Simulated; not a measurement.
# Nb2ScRu, a composed functional: a self-consistent calculation at fixed positions

Program: an electronic-structure code (development build), plane waves with its own PAW datasets. The cell is a known structure type with other elements put in, then strained and with its atoms displaced. It was generated, and needn't be a real material.

## Input

Lengths are in Å, energies in eV and positions fractional. Keys for the starting density, mixing and convergence are left out.

```yaml
crystal:
  lattice:
    - [-0.073062, 3.23206, 3.160633]
    - [3.154302, -0.062371, 3.149941]
    - [2.983013, 3.050079, 0.108918]
  atoms:
    - { symbol: Nb, position: [0.249272, 0.263159, 0.247468] }
    - { symbol: Nb, position: [0.741605, 0.768094, 0.750551] }
    - { symbol: Sc, position: [0.001799, 0.005491, 0.002654] }
    - { symbol: Ru, position: [0.488522, 0.487372, 0.519962] }
kpoints:
  mp_grid: { grid: [5, 5, 5], shift: [0.0, 0.0, 0.0] }
magnetization:
  spin_polarized: false
scf:
  occupations: { method: fermi_dirac }
  lower_state_search: "off"
hamiltonian:
  pseudopotentials: { kind: paw }
  xc:
    exchange: { pbe: { weight: 1.0, kappa: 0.612, mu: 0.2217 } }
    correlation: lyp
basis:
  ecutwfc: 420
```

## Result

- Free energy: -17102.0679 eV per cell, -4275.5170 eV per atom (its zero depends on the PAW datasets)
- Energy extrapolated to zero smearing: -17101.9923 eV per cell
- Valence electrons: 53
- k-points at the start of the run: 63
- Spin: not polarised

Electrons near each atom are the smooth valence density's integral over a sphere (radii in Å: Nb 1.40, Sc 1.40, Ru 1.40). The spheres may overlap, only waves up to 11 Å⁻¹ are summed, and the values aren't ionic charges.

| Atom | Electrons |
|---|---|
| Nb 1 | 11.77 |
| Nb 2 | 11.73 |
| Sc 3 | 10.34 |
| Ru 4 | 15.53 |

Long-wave Fourier components of the smooth valence density, as its integral over the cell times exp(-iG·r), in electrons:

| h k l | d, Å | Re | Im |
|---|---|---|---|
| 1 0 0 | 3.706 | -4.22 | -0.93 |
| 0 1 0 | 3.692 | -3.54 | -1.20 |
| 1 1 1 | 3.596 | -3.81 | -0.76 |
| 0 0 1 | 3.431 | -3.43 | 1.24 |
| 1 0 1 | 3.163 | 2.38 | -1.25 |
| 1 1 0 | 3.098 | 2.32 | 2.20 |
| 0 1 1 | 3.097 | 2.45 | 0.51 |
| 1 -1 0 | 2.305 | 21.6 | 1.28 |
| 2 1 1 | 2.259 | 21.0 | 0.00 |
| 1 2 1 | 2.228 | 20.4 | -1.20 |
| 0 1 -1 | 2.170 | 19.5 | 0.35 |
| 1 0 -1 | 2.154 | 19.3 | 1.48 |
| 1 1 2 | 2.131 | 19.0 | -1.46 |
| 2 0 1 | 1.959 | -1.20 | -0.23 |

This state isn't known to be the ground state.
